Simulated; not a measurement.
# In4N4Sc12, a composed functional: a self-consistent calculation at fixed positions

Program: an electronic-structure code (development build), plane waves with its own PAW datasets. The cell is a crystal's, with a point defect. It was generated, and needn't be a real material.

## Input

Lengths are in Å, energies in eV and positions fractional. Keys for the starting density, mixing and convergence are left out.

```yaml
crystal:
  lattice:
    - [8.92645, -0.030892, 0.007387]
    - [-0.030892, 8.934755, 0.027228]
    - [0.003694, 0.013614, 4.43814]
  atoms:
    - { symbol: In, position: [0.998462, 0.990513, 0.974247] }
    - { symbol: In, position: [0.001046, 0.504626, 0.984852] }
    - { symbol: In, position: [0.507158, 0.005748, 0.976783] }
    - { symbol: In, position: [0.500202, 0.502815, 0.027409] }
    - { symbol: "N", position: [0.254538, 0.248133, 0.492153] }
    - { symbol: "N", position: [0.255426, 0.749092, 0.490941] }
    - { symbol: "N", position: [0.74805, 0.258252, 0.489114] }
    - { symbol: "N", position: [0.749408, 0.745047, 0.506186] }
    - { symbol: Sc, position: [0.253794, 0.251009, 0.030086] }
    - { symbol: Sc, position: [0.262158, 0.74556, 0.991549] }
    - { symbol: Sc, position: [0.75196, 0.250445, 0.994824] }
    - { symbol: Sc, position: [0.746446, 0.754049, 0.99955] }
    - { symbol: Sc, position: [0.990899, 0.247353, 0.499357] }
    - { symbol: Sc, position: [0.001517, 0.750215, 0.504298] }
    - { symbol: Sc, position: [0.511027, 0.243728, 0.482531] }
    - { symbol: Sc, position: [0.49966, 0.761745, 0.494983] }
    - { symbol: Sc, position: [0.243053, 0.997119, 0.506529] }
    - { symbol: Sc, position: [0.249323, 0.489147, 0.491735] }
    - { symbol: Sc, position: [0.752356, 0.002463, 0.503683] }
    - { symbol: Sc, position: [0.749012, 0.504707, 0.483613] }
kpoints:
  mp_grid: { grid: [2, 2, 4], shift: [0.0, 0.5, 0.5] }
magnetization:
  spin_polarized: false
scf:
  occupations: { method: fermi_dirac }
  lower_state_search: "off"
hamiltonian:
  pseudopotentials: { kind: paw }
  xc: { exchange: { rpw86: 0.54, rpbe: 0.46 }, correlation: pbe }
basis:
  ecutwfc: 420
```

## Result

- Free energy: -49863.5139 eV per cell, -2493.1757 eV per atom (its zero depends on the PAW datasets)
- Energy extrapolated to zero smearing: -49863.3520 eV per cell
- Valence electrons: 204
- k-points at the start of the run: 8
- Spin: not polarised

Electrons near each atom are the smooth valence density's integral over a sphere (radii in Å: In 1.40, N 1.02, Sc 1.40). The spheres may overlap, only waves up to 11 Å⁻¹ are summed, and the values aren't ionic charges.

| Atom | Electrons |
|---|---|
| In 1 | 11.67 |
| In 2 | 11.64 |
| In 3 | 11.68 |
| In 4 | 11.66 |
| N 5 | 4.94 |
| N 6 | 4.92 |
| N 7 | 4.98 |
| N 8 | 4.93 |
| Sc 9 | 9.77 |
| Sc 10 | 9.72 |
| Sc 11 | 9.74 |
| Sc 12 | 9.73 |
| Sc 13 | 9.70 |
| Sc 14 | 9.69 |
| Sc 15 | 9.76 |
| Sc 16 | 9.74 |
| Sc 17 | 9.70 |
| Sc 18 | 9.71 |
| Sc 19 | 9.70 |
| Sc 20 | 9.76 |

Long-wave Fourier components of the smooth valence density, as its integral over the cell times exp(-iG·r), in electrons:

| h k l | d, Å | Re | Im |
|---|---|---|---|
| 0 1 0 | 8.934 | 0.85 | 0.47 |
| 1 0 0 | 8.926 | -0.91 | 1.82 |
| 1 -1 0 | 6.337 | -1.00 | 0.42 |
| 1 1 0 | 6.293 | 0.38 | 1.25 |
| 0 2 0 | 4.467 | -10.2 | 0.67 |
| 2 0 0 | 4.463 | -10.2 | 0.05 |
| 0 0 1 | 4.438 | -10.6 | -0.83 |
| 1 -2 0 | 4.006 | 0.44 | -1.22 |
| 2 -1 0 | 4.004 | 1.88 | -2.01 |
| 0 1 1 | 3.984 | -3.90 | 6.29 |
| 1 2 0 | 3.984 | 2.52 | 0.49 |
| 2 1 0 | 3.982 | 0.90 | 0.27 |
| 1 0 1 | 3.977 | -2.06 | 3.73 |
| 1 0 -1 | 3.971 | 0.18 | -4.24 |

This state isn't known to be the ground state.
